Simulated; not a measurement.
# Pd3NbS4, a composed functional: a self-consistent calculation at fixed positions

Program: an electronic-structure code (development build), plane waves with its own PAW datasets. The cell is a known structure type with other elements put in, then strained and with its atoms displaced. It was generated, and needn't be a real material.

## Input

Lengths are in Å, energies in eV and positions fractional. Keys for the starting density, mixing and convergence are left out.

```yaml
crystal:
  lattice:
    - [5.543527, -0.042876, -0.003364]
    - [-0.042876, 5.553873, 0.022203]
    - [-0.003364, 0.022203, 5.625835]
  atoms:
    - { symbol: Pd, position: [0.494218, 0.995957, 0.005667] }
    - { symbol: Pd, position: [0.999906, 0.51017, 0.001036] }
    - { symbol: Pd, position: [0.003668, 0.992536, 0.519637] }
    - { symbol: Nb, position: [0.010402, 0.996921, 0.001011] }
    - { symbol: S, position: [0.24777, 0.250931, 0.235442] }
    - { symbol: S, position: [0.248072, 0.756336, 0.767242] }
    - { symbol: S, position: [0.761354, 0.740563, 0.245304] }
    - { symbol: S, position: [0.754407, 0.23053, 0.754314] }
kpoints:
  mp_grid: { grid: [3, 3, 3], shift: [0.0, 0.0, 0.5] }
magnetization:
  spin_polarized: false
scf:
  occupations: { method: cold, width: 0.0862 }
  lower_state_search: "off"
hamiltonian:
  pseudopotentials: { kind: paw }
  xc: { exchange: { b88: 0.26, pbe: 0.74 }, correlation: lda }
basis:
  ecutwfc: 420
```

## Result

- Free energy: -29371.8709 eV per cell, -3671.4839 eV per atom (its zero depends on the PAW datasets)
- Energy extrapolated to zero smearing: -29371.8695 eV per cell
- Valence electrons: 91
- k-points at the start of the run: 14
- Spin: not polarised

Electrons near each atom are the smooth valence density's integral over a sphere (radii in Å: Pd 1.40, Nb 1.40, S 1.32). The spheres may overlap, only waves up to 11 Å⁻¹ are summed, and the values aren't ionic charges.

| Atom | Electrons |
|---|---|
| Pd 1 | 17.54 |
| Pd 2 | 17.56 |
| Pd 3 | 17.47 |
| Nb 4 | 11.82 |
| S 5 | 5.52 |
| S 6 | 5.66 |
| S 7 | 5.50 |
| S 8 | 5.52 |

Long-wave Fourier components of the smooth valence density, as its integral over the cell times exp(-iG·r), in electrons:

| h k l | d, Å | Re | Im |
|---|---|---|---|
| 0 0 1 | 5.626 | 27.5 | 1.20 |
| 0 1 0 | 5.553 | 26.5 | 2.36 |
| 1 0 0 | 5.543 | 26.6 | -1.61 |
| 0 1 1 | 3.968 | -5.01 | 2.96 |
| 1 -1 0 | 3.954 | -5.09 | -2.82 |
| 1 0 -1 | 3.951 | -4.98 | -3.19 |
| 1 0 1 | 3.946 | -4.99 | 0.60 |
| 0 1 -1 | 3.937 | -4.89 | -1.26 |
| 1 1 0 | 3.893 | -5.06 | 0.21 |
| 1 -1 -1 | 3.245 | -29.0 | 9.00 |
| 1 -1 1 | 3.225 | -29.9 | -10.4 |
| 1 1 1 | 3.208 | -29.5 | 13.0 |
| 1 1 -1 | 3.194 | -28.9 | -14.1 |
| 0 0 2 | 2.813 | 30.0 | -3.65 |

This state isn't known to be the ground state.
